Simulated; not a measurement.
# HfNi, revPBE +U with spin-orbit coupling: a self-consistent calculation at fixed positions

Program: an electronic-structure code (development build), plane waves with its own PAW datasets. The cell is a known structure type with other elements put in, then strained and with its atoms displaced. It was generated, and needn't be a real material.

## Input

Lengths are in Å, energies in eV and positions fractional. Keys for the starting density, mixing and convergence are left out.

```yaml
crystal:
  lattice:
    - [3.18362, -0.003381, -0.026846]
    - [-0.003381, 3.170366, -0.038953]
    - [-0.026846, -0.038953, 3.164205]
  atoms:
    - { symbol: Hf, position: [0.986953, 0.030079, 0.020828] }
    - { symbol: Ni, position: [0.573318, 0.562802, 0.490435], spin: 2, spin_axis: [-0.00848, -0.01231, 0.99989] }
kpoints:
  mp_grid: { grid: [6, 6, 6], shift: [0.5, 0.0, 0.0] }
magnetization:
  noncollinear: true
  spin_orbit: true
scf:
  occupations: { method: fermi_dirac }
hamiltonian:
  pseudopotentials: { kind: paw_fr }
  xc: revpbe
  hubbard:
    projectors: all-electron-ortho-atomic
    sites: [{ species: Ni, l: d, u_eff: 2.29 }]
basis:
  ecutwfc: 420
```

## Result

- Free energy: -21591.8983 eV per cell, -10795.9492 eV per atom (its zero depends on the PAW datasets)
- Energy extrapolated to zero smearing: -21591.8648 eV per cell
- Valence electrons: 44
- k-points at the start of the run: 216
- Spin: spinor wavefunctions, with every site's spin moment under 0.01 μB

Electrons near each atom are the smooth valence density's integral over a sphere (radii in Å: Hf 1.40, Ni 1.38). The spheres may overlap, only waves up to 11 Å⁻¹ are summed, and the values aren't ionic charges.

| Atom | Electrons |
|---|---|
| Hf 1 | 24.08 |
| Ni 2 | 17.97 |

Eigenvalues of the Hubbard occupation matrices (spin and orbital together):

- Ni 2 3d: 0.86 0.86 0.88 0.88 0.88 0.88 0.91 0.91 0.91 0.91

Long-wave Fourier components of the smooth valence density, as its integral over the cell times exp(-iG·r), in electrons:

| h k l | d, Å | Re | Im |
|---|---|---|---|
| 1 0 0 | 3.183 | 5.39 | 7.78 |
| 0 1 0 | 3.170 | 4.70 | 2.04 |
| 0 0 1 | 3.163 | 3.80 | -3.21 |
| 0 1 -1 | 2.267 | 24.2 | -5.88 |
| 1 0 -1 | 2.263 | 23.5 | -2.83 |
| 1 -1 0 | 2.249 | 24.7 | 2.91 |
| 1 1 0 | 2.243 | 21.1 | -10.1 |
| 1 0 1 | 2.225 | 24.0 | -5.11 |
| 0 1 1 | 2.212 | 23.5 | -7.97 |
| 1 1 -1 | 1.856 | 5.18 | 7.97 |
| 1 -1 1 | 1.838 | 1.20 | 1.59 |
| 1 -1 -1 | 1.828 | 0.50 | 5.46 |
| 1 1 1 | 1.805 | 3.75 | 4.24 |
| 2 0 0 | 1.592 | 13.7 | -5.26 |

This state isn't known to be the ground state.
